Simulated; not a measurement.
# H4K2Mn2, PBE: a self-consistent calculation at fixed positions

Program: an electronic-structure code (development build), plane waves with its own PAW datasets. The cell is a known structure type with other elements put in, at an estimated volume. It was generated, and needn't be a real material.

## Input

Lengths are in Å, energies in eV and positions fractional. Keys for the starting density, mixing and convergence are left out.

```yaml
crystal:
  lattice:
    - [4.838471, 0.0, 0.0]
    - [0.0, 4.838471, 0.0]
    - [0.0, 0.0, 7.49727497]
  atoms:
    - { symbol: H, position: [0.1223, 0.5, 0.5] }
    - { symbol: H, position: [0.5, 0.1223, 0.0] }
    - { symbol: H, position: [0.8777, 0.5, 0.5] }
    - { symbol: H, position: [0.5, 0.8777, 0.0] }
    - { symbol: K, position: [0.0, 0.0, 0.25] }
    - { symbol: K, position: [0.0, 0.0, 0.75] }
    - { symbol: Mn, position: [0.5, 0.5, 0.0], spin: 4.5, spin_axis: [0.0, 0.0, 1.0] }
    - { symbol: Mn, position: [0.5, 0.5, 0.5], spin: -4.5, spin_axis: [0.0, 0.0, 1.0] }
kpoints:
  mp_grid: { grid: [4, 4, 3], shift: [0.0, 0.0, 0.0] }
magnetization:
  noncollinear: true
  spin_orbit: false
scf:
  occupations: { method: fermi_dirac, width: 0.0224 }
hamiltonian:
  pseudopotentials: { kind: paw }
  xc: pbe
basis:
  ecutwfc: 420
```

## Result

- Free energy: -10931.8018 eV per cell, -1366.4752 eV per atom (its zero depends on the PAW datasets)
- Energy extrapolated to zero smearing: -10931.8004 eV per cell
- Valence electrons: 52
- k-points at the start of the run: 12
- Spin: spinor wavefunctions
- Total spin moment of the cell: about (0.0, 0.0, 0.0) μB

Electrons near each atom are the smooth valence density's integral over a sphere (radii in Å: H 0.66, K 1.40, Mn 1.40). The spheres may overlap, only waves up to 11 Å⁻¹ are summed, and the values aren't ionic charges. The spin moments are the program's own, under a smooth weight round each atom that overlaps its neighbours', so an atom can show some of a neighbour's spin and they needn't add up to the total.

| Atom | Electrons | Spin moment (x, y, z), μB |
|---|---|---|
| H 1 | 0.64 | 0.00, 0.00, -0.33 |
| H 2 | 0.64 | 0.00, 0.00, 0.33 |
| H 3 | 0.64 | 0.00, 0.00, -0.33 |
| H 4 | 0.64 | 0.00, 0.00, 0.33 |
| K 5 | 7.81 | 0.00, 0.00, 0.00 |
| K 6 | 7.81 | 0.00, 0.00, 0.00 |
| Mn 7 | 13.91 | 0.00, 0.00, 3.70 |
| Mn 8 | 13.91 | 0.00, 0.00, -3.70 |

Long-wave Fourier components of the smooth valence density, as its integral over the cell times exp(-iG·r), in electrons:

| h k l | d, Å | Re | Im |
|---|---|---|---|
| 0 1 0 | 4.838 | -12.4 | 0.00 |
| 1 0 0 | 4.838 | -12.4 | 0.00 |
| 0 1 1 | 4.065 | 2.86 | 0.00 |
| 0 1 -1 | 4.065 | 2.86 | 0.00 |
| 1 0 1 | 4.065 | -2.86 | 0.00 |
| 1 0 -1 | 4.065 | -2.86 | 0.00 |
| 0 0 2 | 3.749 | 14.4 | 0.00 |
| 1 1 0 | 3.421 | 31.1 | 0.00 |
| 1 -1 0 | 3.421 | 31.1 | 0.00 |
| 0 1 2 | 2.963 | -30.9 | 0.00 |
| 0 1 -2 | 2.963 | -30.9 | 0.00 |
| 1 0 2 | 2.963 | -30.9 | 0.00 |
| 1 0 -2 | 2.963 | -30.9 | 0.00 |
| 1 1 2 | 2.527 | 8.29 | 0.00 |

This state isn't known to be the ground state.
